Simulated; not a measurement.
# Ni4F8, r2SCAN: a self-consistent calculation at fixed positions

Program: an electronic-structure code (development build), plane waves with its own PAW datasets. The cell is a known structure type with other elements put in, at an estimated volume. It was generated, and needn't be a real material.

## Input

Lengths are in Å, energies in eV and positions fractional. Keys for the starting density, mixing and convergence are left out.

```yaml
crystal:
  lattice:
    - [4.77400285, 0.0, 0.0]
    - [0.0, 9.54800571, 0.0]
    - [0.0, 0.0, 3.24239206]
  atoms:
    - { symbol: Ni, position: [0.0, 0.0, 0.0], spin: 0.2 }
    - { symbol: Ni, position: [0.0, 0.5, 0.0], spin: 0.2 }
    - { symbol: Ni, position: [0.5, 0.25, 0.5], spin: -0.2 }
    - { symbol: Ni, position: [0.5, 0.75, 0.5], spin: -0.2 }
    - { symbol: F, position: [0.305, 0.1525, 0.0] }
    - { symbol: F, position: [0.305, 0.6525, 0.0] }
    - { symbol: F, position: [0.195, 0.4025, 0.5] }
    - { symbol: F, position: [0.195, 0.9025, 0.5] }
    - { symbol: F, position: [0.695, 0.3475, 0.0] }
    - { symbol: F, position: [0.695, 0.8475, 0.0] }
    - { symbol: F, position: [0.805, 0.0975, 0.5] }
    - { symbol: F, position: [0.805, 0.5975, 0.5] }
kpoints:
  mp_grid: { grid: [4, 2, 6], shift: [0.0, 0.5, 0.0] }
magnetization:
  spin_polarized: true
scf:
  occupations: { method: fermi_dirac }
  lower_state_search: "off"
hamiltonian:
  pseudopotentials: { kind: paw }
  xc: r2scan
basis:
  ecutwfc: 500
```

## Result

- Free energy: -29862.4201 eV per cell, -2488.5350 eV per atom (its zero depends on the PAW datasets)
- Valence electrons: 128
- Spin: collinear
- Total spin moment of the cell: about 0.0 μB

Electrons near each atom are the smooth valence density's integral over a sphere (radii in Å: Ni 1.38, F 0.96). The spheres may overlap, only waves up to 11 Å⁻¹ are summed, and the values aren't ionic charges. The spin moments are the program's own, from other spheres that don't overlap.

| Atom | Electrons | Spin moment, μB |
|---|---|---|
| Ni 1 | 17.20 | 1.73 |
| Ni 2 | 17.20 | 1.73 |
| Ni 3 | 17.20 | -1.73 |
| Ni 4 | 17.20 | -1.73 |
| F 5 | 6.74 | -0.03 |
| F 6 | 6.74 | -0.03 |
| F 7 | 6.74 | 0.03 |
| F 8 | 6.74 | 0.03 |
| F 9 | 6.74 | -0.03 |
| F 10 | 6.74 | -0.03 |
| F 11 | 6.74 | 0.03 |
| F 12 | 6.74 | 0.03 |

Long-wave Fourier components of the smooth valence density, as its integral over the cell times exp(-iG·r), in electrons:

| h k l | d, Å | Re | Im |
|---|---|---|---|
| 1 2 0 | 3.376 | 61.3 | 0.00 |
| 1 -2 0 | 3.376 | 61.3 | 0.00 |
| 0 2 1 | 2.682 | 36.8 | 0.00 |
| 0 2 -1 | 2.682 | 36.8 | 0.00 |
| 1 0 1 | 2.682 | 36.8 | 0.00 |
| 1 0 -1 | 2.682 | 36.8 | 0.00 |
| 0 4 0 | 2.387 | 18.6 | 0.00 |
| 2 0 0 | 2.387 | 18.6 | 0.00 |
| 1 2 1 | 2.338 | -32.9 | 0.00 |
| 1 2 -1 | 2.338 | -32.9 | 0.00 |
| 1 -2 1 | 2.338 | 32.9 | 0.00 |
| 1 -2 -1 | 2.338 | 32.9 | 0.00 |
| 1 4 0 | 2.135 | 20.5 | 0.00 |
| 1 -4 0 | 2.135 | -20.5 | 0.00 |

This state isn't known to be the ground state.
